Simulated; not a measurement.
# TiNaO2, a composed functional: a self-consistent calculation at fixed positions

Program: an electronic-structure code (development build), plane waves with its own PAW datasets. The cell is a known structure type with other elements put in, at an estimated volume. It was generated, and needn't be a real material.

## Input

Lengths are in Å, energies in eV and positions fractional. Keys for the starting density, mixing and convergence are left out.

```yaml
crystal:
  lattice:
    - [1.513558, 2.621558, 0.0]
    - [-1.513558, 2.621558, 0.0]
    - [0.0, -1.747702, 5.513504]
  atoms:
    - { symbol: Ti, position: [0.5, 0.5, 0.5], spin: 1.0 }
    - { symbol: Na, position: [0.0, 0.0, 0.0] }
    - { symbol: O, position: [0.235, 0.235, 0.705] }
    - { symbol: O, position: [0.765, 0.765, 0.295] }
kpoints:
  mp_grid: { grid: [7, 7, 3], shift: [0, 0, 0] }
magnetization:
  spin_polarized: true
scf:
  occupations: { method: fermi_dirac, width: 0.0666 }
hamiltonian:
  pseudopotentials: { kind: paw }
  xc:
    exchange: pbe
    correlation: pbe
    exx: { coeff: 0.253, omega: 0.264 }
basis:
  ecutwfc: 420
```

## Result

- Free energy: -5125.2280 eV per cell, -1281.3070 eV per atom (its zero depends on the PAW datasets)
- Energy extrapolated to zero smearing: -5125.2280 eV per cell
- Valence electrons: 33
- k-points at the start of the run: 44
- Spin: collinear
- Total spin moment of the cell: about 1.0 μB

Electrons near each atom are the smooth valence density's integral over a sphere (radii in Å: Ti 1.40, Na 1.40, O 0.95). The spheres may overlap, only waves up to 11 Å⁻¹ are summed, and the values aren't ionic charges. The spin moments are the program's own, from other spheres that don't overlap.

| Atom | Electrons | Spin moment, μB |
|---|---|---|
| Ti 1 | 11.38 | 0.71 |
| Na 2 | 8.47 | 0.00 |
| O 3 | 5.77 | 0.01 |
| O 4 | 5.77 | 0.01 |

Long-wave Fourier components of the smooth valence density, as its integral over the cell times exp(-iG·r), in electrons:

| h k l | d, Å | Re | Im |
|---|---|---|---|
| 0 0 1 | 5.513 | -5.09 | 0.00 |
| 0 0 2 | 2.757 | 5.79 | 0.00 |
| 1 0 0 | 2.589 | 0.58 | 0.00 |
| 0 1 0 | 2.589 | 0.58 | 0.00 |
| 1 1 -1 | 2.589 | 0.58 | 0.00 |
| 1 0 -1 | 2.499 | 4.60 | 0.00 |
| 0 1 -1 | 2.499 | 4.60 | 0.00 |
| 1 1 0 | 2.499 | 4.60 | 0.00 |
| 1 0 1 | 2.214 | 17.7 | 0.00 |
| 0 1 1 | 2.214 | 17.7 | 0.00 |
| 1 1 -2 | 2.214 | 17.7 | 0.00 |
| 1 0 -2 | 2.055 | 3.36 | 0.00 |
| 0 1 -2 | 2.055 | 3.36 | 0.00 |
| 1 1 1 | 2.055 | 3.36 | 0.00 |

This state isn't known to be the ground state.
